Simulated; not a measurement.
# Re3Ta, a composed functional: a self-consistent calculation at fixed positions

Program: an electronic-structure code (development build), plane waves with its own PAW datasets. The cell is a known structure type with other elements put in, at an estimated volume. It was generated, and needn't be a real material.

## Input

Lengths are in Å, energies in eV and positions fractional. Keys for the starting density, mixing and convergence are left out.

```yaml
crystal:
  lattice:
    - [3.865708, 0.0, 0.0]
    - [0.0, 3.865708, 0.0]
    - [0.0, 0.0, 3.865708]
  atoms:
    - { symbol: Re, position: [0.0, 0.5, 0.5] }
    - { symbol: Re, position: [0.5, 0.0, 0.5] }
    - { symbol: Re, position: [0.5, 0.5, 0.0] }
    - { symbol: Ta, position: [0.0, 0.0, 0.0] }
kpoints:
  mp_grid: { grid: [3, 3, 3], shift: [0, 0, 0] }
magnetization:
  spin_polarized: false
scf:
  occupations: { method: fermi_dirac }
hamiltonian:
  pseudopotentials: { kind: paw }
  xc:
    exchange: pbe
    correlation: pbe
    exx: { coeff: 0.155, omega: 0.237 }
basis:
  ecutwfc: 420
```

## Result

The hybrid ran on the mesh above. Its free energy and density were then corrected to a 5×5×5 mesh, by adding the change that a PBE run showed between the two meshes.

- Free energy: -42538.0311 eV per cell, -10634.5078 eV per atom (its zero depends on the PAW datasets)
- Valence electrons: 58
- k-points at the start of the run: 4
- Spin: not polarised

Electrons near each atom are the smooth valence density's integral over a sphere (radii in Å: Re 1.40, Ta 1.40). The spheres may overlap, only waves up to 11 Å⁻¹ are summed, and the values aren't ionic charges.

| Atom | Electrons |
|---|---|
| Re 1 | 14.10 |
| Re 2 | 14.10 |
| Re 3 | 14.10 |
| Ta 4 | 11.78 |

Long-wave Fourier components of the smooth valence density, as the integral over the cell of the density times exp(-iG·r), in electrons:

| h k l | d, Å | Re | Im |
|---|---|---|---|
| 0 0 1 | 3.866 | -1.82 | 0.00 |
| 0 1 0 | 3.866 | -1.82 | 0.00 |
| 1 0 0 | 3.866 | -1.82 | 0.00 |
| 0 1 1 | 2.733 | -1.55 | 0.00 |
| 0 1 -1 | 2.733 | -1.55 | 0.00 |
| 1 0 1 | 2.733 | -1.55 | 0.00 |
| 1 0 -1 | 2.733 | -1.55 | 0.00 |
| 1 1 0 | 2.733 | -1.55 | 0.00 |
| 1 -1 0 | 2.733 | -1.55 | 0.00 |
| 1 1 1 | 2.232 | 20.7 | 0.00 |
| 1 1 -1 | 2.232 | 20.7 | 0.00 |
| 1 -1 1 | 2.232 | 20.7 | 0.00 |
| 1 -1 -1 | 2.232 | 20.7 | 0.00 |
| 0 0 2 | 1.933 | 15.6 | 0.00 |

This state isn't known to be the ground state.
